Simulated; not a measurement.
# In2Li4Au2, PBE: a self-consistent calculation at fixed positions

Program: an electronic-structure code (development build), plane waves with its own PAW datasets. The cell is disordered. It was generated, and needn't be a real material.

## Input

Lengths are in Å, energies in eV and positions fractional. Keys for the starting density, mixing and convergence are left out.

```yaml
crystal:
  lattice:
    - [5.184792, 0.514295, 0.475362]
    - [-0.516379, 5.907164, 0.894089]
    - [-0.244898, -0.0279, 4.935751]
  atoms:
    - { symbol: In, position: [0.625315, 0.831, 0.698522] }
    - { symbol: In, position: [0.518612, 0.098778, 0.194383] }
    - { symbol: Li, position: [0.057301, 0.819688, 0.377551] }
    - { symbol: Li, position: [0.363666, 0.436351, 0.800272] }
    - { symbol: Au, position: [0.927606, 0.500962, 0.08186] }
    - { symbol: Au, position: [0.140498, 0.97718, 0.846571] }
    - { symbol: Li, position: [0.450403, 0.559835, 0.275789] }
    - { symbol: Li, position: [0.876405, 0.338206, 0.613037] }
kpoints:
  mp_grid: { grid: [4, 3, 4], shift: [0.0, 0.0, 0.5] }
magnetization:
  spin_polarized: false
scf:
  occupations: { method: fermi_dirac }
  lower_state_search: "off"
hamiltonian:
  pseudopotentials: { kind: paw }
  xc: pbe
basis:
  ecutwfc: 420
```

## Result

- Free energy: -38315.1839 eV per cell, -4789.3980 eV per atom (its zero depends on the PAW datasets)
- Energy extrapolated to zero smearing: -38315.1351 eV per cell
- Valence electrons: 76
- k-points at the start of the run: 24
- Spin: not polarised

Electrons near each atom are the smooth valence density's integral over a sphere (radii in Å: In 1.40, Li 1.40, Au 1.40). The spheres may overlap, only waves up to 11 Å⁻¹ are summed, and the values aren't ionic charges.

| Atom | Electrons |
|---|---|
| In 1 | 11.51 |
| In 2 | 11.44 |
| Li 3 | 2.78 |
| Li 4 | 2.74 |
| Au 5 | 17.78 |
| Au 6 | 17.81 |
| Li 7 | 2.71 |
| Li 8 | 2.71 |

Long-wave Fourier components of the smooth valence density, as its integral over the cell times exp(-iG·r), in electrons:

| h k l | d, Å | Re | Im |
|---|---|---|---|
| 0 1 0 | 5.930 | 9.27 | 5.77 |
| 1 0 0 | 5.226 | 6.84 | 1.67 |
| 0 0 1 | 4.884 | 19.8 | 5.03 |
| 0 1 1 | 4.075 | -13.9 | 11.2 |
| 1 1 0 | 3.959 | -13.3 | -10.8 |
| 1 -1 0 | 3.884 | -9.14 | -13.3 |
| 1 0 1 | 3.638 | 18.0 | 0.23 |
| 0 1 -1 | 3.525 | 6.31 | -17.0 |
| 1 0 -1 | 3.503 | 5.71 | -6.88 |
| 1 1 1 | 3.286 | 6.31 | 3.55 |
| 1 -1 -1 | 3.146 | -1.33 | -31.3 |
| 0 2 0 | 2.965 | 21.7 | 5.46 |
| 1 -1 1 | 2.944 | -12.6 | 4.38 |
| 1 1 -1 | 2.901 | -15.7 | -13.8 |

This state isn't known to be the ground state.
